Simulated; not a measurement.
# S10Ta5, a composed functional: a self-consistent calculation at fixed positions

Program: an electronic-structure code (development build), plane waves with its own PAW datasets. The cell is a slab in vacuum. It was generated, and needn't be a real material.

## Input

Lengths are in Å, energies in eV and positions fractional. Keys for the starting density, mixing and convergence are left out.

```yaml
crystal:
  lattice:
    - [8.2513, 0.0, 0.0]
    - [-0.368038, -8.955621, 0.0]
    - [0.0, 0.0, 26.11849333]
  atoms:
    - { symbol: S, position: [0.732536, 0.185921, 0.598664] }
    - { symbol: S, position: [0.584831, 0.420688, 0.49700758] }
    - { symbol: S, position: [0.99525, 0.348663, 0.50158377] }
    - { symbol: S, position: [0.335525, 0.274882, 0.58080724] }
    - { symbol: S, position: [0.258768, 0.4927, 0.41411585] }
    - { symbol: S, position: [0.076917, 0.139379, 0.6745601] }
    - { symbol: S, position: [0.971677, 0.227167, 0.38437698] }
    - { symbol: S, position: [0.109975, 0.713559, 0.32543991] }
    - { symbol: S, position: [0.739234, 0.086969, 0.46574699] }
    - { symbol: S, position: [0.585404, 0.548155, 0.61253879] }
    - { symbol: Ta, position: [0.247621, 0.215953, 0.37813285] }
    - { symbol: Ta, position: [0.795897, 0.706019, 0.3293071] }
    - { symbol: Ta, position: [0.29612, 0.344089, 0.48624677] }
    - { symbol: Ta, position: [0.055087, 0.276285, 0.59821513] }
    - { symbol: Ta, position: [0.046451, 0.964661, 0.3571009] }
kpoints:
  mp_grid: { grid: [3, 2, 1], shift: [0.5, 0.5, 0.0] }
magnetization:
  spin_polarized: false
scf:
  occupations: { method: fermi_dirac, width: 0.1374 }
  lower_state_search: "off"
hamiltonian:
  pseudopotentials: { kind: paw }
  xc: { exchange: rpbe, correlation: vwn5 }
efield:
  axis: 3
  dipole_correction: true
basis:
  ecutwfc: 420
```

## Result

- Free energy: -59368.4035 eV per cell, -3957.8936 eV per atom (its zero depends on the PAW datasets)
- Energy extrapolated to zero smearing: -59367.5702 eV per cell
- Valence electrons: 125
- k-points at the start of the run: 3
- Spin: not polarised

Electrons near each atom are the smooth valence density's integral over a sphere (radii in Å: S 1.32, Ta 1.40). The spheres may overlap, only waves up to 11 Å⁻¹ are summed, and the values aren't ionic charges.

| Atom | Electrons |
|---|---|
| S 1 | 4.89 |
| S 2 | 5.06 |
| S 3 | 5.23 |
| S 4 | 5.33 |
| S 5 | 5.33 |
| S 6 | 5.14 |
| S 7 | 5.35 |
| S 8 | 5.25 |
| S 9 | 4.83 |
| S 10 | 4.77 |
| Ta 11 | 11.05 |
| Ta 12 | 10.70 |
| Ta 13 | 11.00 |
| Ta 14 | 10.88 |
| Ta 15 | 10.89 |

Long-wave Fourier components of the smooth valence density, as its integral over the cell times exp(-iG·r), in electrons:

| h k l | d, Å | Re | Im |
|---|---|---|---|
| 0 0 1 | 26.119 | -93.9 | -21.9 |
| 0 0 2 | 13.059 | 26.6 | 22.5 |
| 0 1 0 | 8.956 | -7.18 | -42.1 |
| 0 0 3 | 8.706 | 24.7 | -2.95 |
| 0 1 1 | 8.472 | 28.2 | 35.8 |
| 0 1 -1 | 8.472 | -8.39 | 46.4 |
| 1 0 0 | 8.244 | 28.5 | -17.3 |
| 1 0 1 | 7.862 | -19.8 | 2.49 |
| 1 0 -1 | 7.862 | -11.7 | 27.7 |
| 0 1 2 | 7.386 | -32.9 | -25.5 |
| 0 1 -2 | 7.386 | 2.24 | -43.4 |
| 1 0 2 | 6.971 | -0.80 | 5.42 |
| 1 0 -2 | 6.971 | -19.9 | -23.1 |
| 0 0 4 | 6.530 | -31.6 | -16.3 |

This state isn't known to be the ground state.
